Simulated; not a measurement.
# Sc2, r2SCAN: a self-consistent calculation at fixed positions

Program: an electronic-structure code (development build), plane waves with its own PAW datasets. The system is an isolated atom, molecule or cluster in a periodic box.

## Input

Lengths are in Å, energies in eV and positions fractional. Keys for the starting density, mixing and convergence are left out.

```yaml
crystal:
  lattice:
    - [9.240458, 0.0, 0.0]
    - [0.0, 14.002987, 0.0]
    - [0.0, 0.0, 12.127211]
  atoms:
    - { symbol: Sc, position: [0.629212, 0.634811, 0.429462] }
    - { symbol: Sc, position: [0.68327, 0.46652, 0.289957] }
kpoints:
  mp_grid: { grid: [1, 1, 1], shift: [0.0, 0.0, 0.0] }
magnetization:
  spin_polarized: false
scf:
  occupations: { method: methfessel_paxton, width: 0.0454 }
  lower_state_search: "off"
hamiltonian:
  pseudopotentials: { kind: paw }
  xc: r2scan
basis:
  ecutwfc: 500
```

## Result

- Free energy: -4273.1296 eV per cell, -2136.5648 eV per atom (its zero depends on the PAW datasets)
- Energy extrapolated to zero smearing: -4273.1310 eV per cell
- Valence electrons: 22
- k-points at the start of the run: 1
- Spin: not polarised

Electrons near each atom are the smooth valence density's integral over a sphere (radii in Å: Sc 1.40). The spheres may overlap, only waves up to 11 Å⁻¹ are summed, and the values aren't ionic charges.

| Atom | Electrons |
|---|---|
| Sc 1 | 9.30 |
| Sc 2 | 9.30 |

Long-wave Fourier components of the smooth valence density, as its integral over the cell times exp(-iG·r), in electrons:

| h k l | d, Å | Re | Im |
|---|---|---|---|
| 0 1 0 | 14.003 | -17.4 | 5.74 |
| 0 0 1 | 12.127 | -12.1 | -14.6 |
| 1 0 0 | 9.241 | -11.1 | 16.6 |
| 0 1 1 | 9.167 | 9.87 | 6.23 |
| 0 1 -1 | 9.167 | 7.28 | -18.7 |
| 1 1 0 | 7.713 | 4.93 | -17.7 |
| 1 -1 0 | 7.713 | 11.8 | -9.25 |
| 1 0 1 | 7.350 | 18.6 | -1.87 |
| 1 0 -1 | 7.350 | -4.58 | -15.2 |
| 0 2 0 | 7.002 | 7.71 | -5.70 |
| 1 1 1 | 6.508 | -12.2 | 5.41 |
| 1 1 -1 | 6.508 | 10.7 | 15.3 |
| 1 -1 1 | 6.508 | -17.7 | -3.91 |
| 1 -1 -1 | 6.508 | -0.21 | 8.22 |

This state isn't known to be the ground state.
